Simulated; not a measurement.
# Cl8CuLi6, r2SCAN: a self-consistent calculation at fixed positions

Program: an electronic-structure code (development build), plane waves with its own PAW datasets. The cell is a known structure type with other elements put in, then strained and with its atoms displaced. It was generated, and needn't be a real material.

## Input

Lengths are in Å, energies in eV and positions fractional. Keys for the starting density, mixing and convergence are left out.

```yaml
crystal:
  lattice:
    - [0.203776, 4.950469, 5.140836]
    - [5.056371, 0.121838, 5.222774]
    - [5.184948, 5.160984, -0.006739]
  atoms:
    - { symbol: Cl, position: [0.255695, 0.246309, 0.249617] }
    - { symbol: Cl, position: [0.745241, 0.751983, 0.757262] }
    - { symbol: Cu, position: [0.006063, 0.004555, 0.994582] }
    - { symbol: Li, position: [0.499861, 0.99857, 0.999007] }
    - { symbol: Li, position: [0.493633, 0.00457, 0.49851] }
    - { symbol: Li, position: [3.0e-06, 0.500673, 0.499696] }
    - { symbol: Li, position: [0.994223, 0.505777, 0.99955] }
    - { symbol: Li, position: [0.500093, 0.494178, 0.004417] }
    - { symbol: Li, position: [0.002321, 0.997904, 0.488007] }
    - { symbol: Cl, position: [0.757135, 0.24418, 0.238606] }
    - { symbol: Cl, position: [0.251441, 0.751994, 0.250082] }
    - { symbol: Cl, position: [0.243003, 0.751844, 0.750322] }
    - { symbol: Cl, position: [0.749113, 0.248538, 0.7583] }
    - { symbol: Cl, position: [0.243882, 0.251209, 0.757545] }
    - { symbol: Cl, position: [0.745665, 0.755127, 0.247688] }
kpoints:
  mp_grid: { grid: [3, 3, 3], shift: [0.0, 0.5, 0.5] }
magnetization:
  spin_polarized: false
scf:
  occupations: { method: fermi_dirac }
  lower_state_search: "off"
hamiltonian:
  pseudopotentials: { kind: paw }
  xc: r2scan
basis:
  ecutwfc: 500
```

## Result

- Free energy: -16556.6090 eV per cell, -1103.7739 eV per atom (its zero depends on the PAW datasets)
- Energy extrapolated to zero smearing: -16556.5176 eV per cell
- Valence electrons: 93
- k-points at the start of the run: 14
- Spin: not polarised

Electrons near each atom are the smooth valence density's integral over a sphere (radii in Å: Cl 1.28, Cu 1.40, Li 1.40). The spheres may overlap, only waves up to 11 Å⁻¹ are summed, and the values aren't ionic charges.

| Atom | Electrons |
|---|---|
| Cl 1 | 6.30 |
| Cl 2 | 6.30 |
| Cu 3 | 18.18 |
| Li 4 | 2.76 |
| Li 5 | 2.69 |
| Li 6 | 2.65 |
| Li 7 | 2.72 |
| Li 8 | 2.71 |
| Li 9 | 2.70 |
| Cl 10 | 6.27 |
| Cl 11 | 6.26 |
| Cl 12 | 6.25 |
| Cl 13 | 6.25 |
| Cl 14 | 6.27 |
| Cl 15 | 6.26 |

Long-wave Fourier components of the smooth valence density, as its integral over the cell times exp(-iG·r), in electrons:

| h k l | d, Å | Re | Im |
|---|---|---|---|
| 0 0 1 | 5.983 | 18.9 | 0.33 |
| 1 1 1 | 5.972 | 17.4 | -0.70 |
| 0 1 0 | 5.774 | 18.1 | -0.48 |
| 1 0 0 | 5.652 | 17.4 | -0.68 |
| 1 1 0 | 5.184 | 12.2 | -1.17 |
| 0 1 1 | 5.010 | 12.4 | -1.04 |
| 1 0 1 | 4.986 | 12.3 | 1.19 |
| 1 1 2 | 3.658 | 11.7 | -0.61 |
| 1 2 1 | 3.631 | 11.6 | -2.08 |
| 0 1 -1 | 3.627 | 11.6 | -0.97 |
| 1 0 -1 | 3.575 | 11.5 | -0.58 |
| 2 1 1 | 3.561 | 11.5 | -1.18 |
| 1 -1 0 | 3.422 | 11.4 | -0.08 |
| 1 1 -1 | 3.127 | 14.7 | -1.24 |

This state isn't known to be the ground state.
